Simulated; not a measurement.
# YRh, r2SCAN: a self-consistent calculation at fixed positions

Program: an electronic-structure code (development build), plane waves with its own PAW datasets. The system is an isolated atom, molecule or cluster in a periodic box.

## Input

Lengths are in Å, energies in eV and positions fractional. Keys for the starting density, mixing and convergence are left out.

```yaml
crystal:
  lattice:
    - [11.031663, 0.0, 0.0]
    - [0.0, 11.596982, 0.0]
    - [0.0, 0.0, 12.95358]
  atoms:
    - { symbol: "Y", position: [0.35561, 0.047752, 0.512047] }
    - { symbol: Rh, position: [0.256639, 0.889522, 0.704588] }
kpoints:
  mp_grid: { grid: [1, 1, 1], shift: [0.0, 0.0, 0.0] }
magnetization:
  spin_polarized: false
scf:
  occupations: { method: fermi_dirac }
  lower_state_search: "off"
hamiltonian:
  pseudopotentials: { kind: paw }
  xc: r2scan
basis:
  ecutwfc: 500
```

## Result

- Free energy: -10266.3172 eV per cell, -5133.1586 eV per atom (its zero depends on the PAW datasets)
- Energy extrapolated to zero smearing: -10266.2228 eV per cell
- Valence electrons: 28
- k-points at the start of the run: 1
- Spin: not polarised

Electrons near each atom are the smooth valence density's integral over a sphere (radii in Å: Y 1.40, Rh 1.40). The spheres may overlap, only waves up to 11 Å⁻¹ are summed, and the values aren't ionic charges.

| Atom | Electrons |
|---|---|
| Y 1 | 8.58 |
| Rh 2 | 15.83 |

Long-wave Fourier components of the smooth valence density, as its integral over the cell times exp(-iG·r), in electrons:

| h k l | d, Å | Re | Im |
|---|---|---|---|
| 0 0 1 | 12.954 | -14.9 | 16.8 |
| 0 1 0 | 11.597 | 22.4 | 7.63 |
| 1 0 0 | 11.032 | -6.85 | -24.4 |
| 0 1 1 | 8.640 | -22.3 | 12.5 |
| 0 1 -1 | 8.640 | -3.04 | -12.9 |
| 1 0 1 | 8.399 | 22.0 | 10.9 |
| 1 0 -1 | 8.399 | -10.0 | 13.2 |
| 1 1 0 | 7.993 | 1.98 | -18.1 |
| 1 -1 0 | 7.993 | -14.0 | -20.6 |
| 1 1 1 | 6.802 | 16.9 | 17.0 |
| 1 1 -1 | 6.802 | -7.77 | 0.32 |
| 1 -1 1 | 6.802 | 17.9 | 1.34 |
| 1 -1 -1 | 6.802 | -5.58 | 21.8 |
| 0 0 2 | 6.477 | -4.24 | -9.86 |

This state isn't known to be the ground state.
